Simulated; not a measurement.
# Co4C2, PBE: a self-consistent calculation at fixed positions

Program: an electronic-structure code (development build), plane waves with its own PAW datasets. The cell matches entry 1528415 of the Crystallography Open Database, at 1.003 times its volume per atom.

## Input

Lengths are in Å, energies in eV and positions fractional. Keys for the starting density, mixing and convergence are left out.

```yaml
crystal:
  lattice:
    - [2.899644, 0.0, 0.0]
    - [0.0, 4.450712, 0.0]
    - [0.0, 0.0, 4.37484]
  atoms:
    - { symbol: Co, position: [0.0, 0.347, 0.258] }
    - { symbol: Co, position: [0.5, 0.153, 0.758] }
    - { symbol: Co, position: [0.0, 0.653, 0.742] }
    - { symbol: Co, position: [0.5, 0.847, 0.242] }
    - { symbol: C, position: [0.0, 0.0, 0.0] }
    - { symbol: C, position: [0.5, 0.5, 0.5] }
kpoints:
  mp_grid: { grid: [6, 4, 4], shift: [0.0, 0.0, 0.0] }
magnetization:
  spin_polarized: false
scf:
  occupations: { method: gaussian, width: 0.0515 }
  lower_state_search: "off"
hamiltonian:
  pseudopotentials: { kind: paw }
  xc: pbe
basis:
  ecutwfc: 420
```

## Result

- Free energy: -21005.8346 eV per cell, -3500.9724 eV per atom (its zero depends on the PAW datasets)
- Energy extrapolated to zero smearing: -21005.8313 eV per cell
- Valence electrons: 76
- k-points at the start of the run: 36
- Spin: not polarised

Electrons near each atom are the smooth valence density's integral over a sphere (radii in Å: Co 1.39, C 1.06). The spheres may overlap, only waves up to 11 Å⁻¹ are summed, and the values aren't ionic charges.

| Atom | Electrons |
|---|---|
| Co 1 | 17.43 |
| Co 2 | 17.43 |
| Co 3 | 17.43 |
| Co 4 | 17.43 |
| C 5 | 4.16 |
| C 6 | 4.16 |

Long-wave Fourier components of the smooth valence density, as its integral over the cell times exp(-iG·r), in electrons:

| h k l | d, Å | Re | Im |
|---|---|---|---|
| 0 1 1 | 3.120 | 6.27 | 0.00 |
| 0 1 -1 | 3.120 | 6.27 | 0.00 |
| 1 1 0 | 2.429 | -21.9 | 0.00 |
| 1 -1 0 | 2.429 | -21.9 | 0.00 |
| 1 0 1 | 2.417 | 1.24 | 0.00 |
| 1 0 -1 | 2.417 | 1.24 | 0.00 |
| 0 2 0 | 2.225 | -11.3 | 0.00 |
| 0 0 2 | 2.187 | -38.0 | 0.00 |
| 1 1 1 | 2.124 | -32.9 | 0.00 |
| 1 1 -1 | 2.124 | 32.9 | 0.00 |
| 1 -1 1 | 2.124 | 32.9 | 0.00 |
| 1 -1 -1 | 2.124 | -32.9 | 0.00 |
| 0 2 1 | 1.984 | 35.5 | 0.00 |
| 0 2 -1 | 1.984 | -35.5 | 0.00 |

This state isn't known to be the ground state.
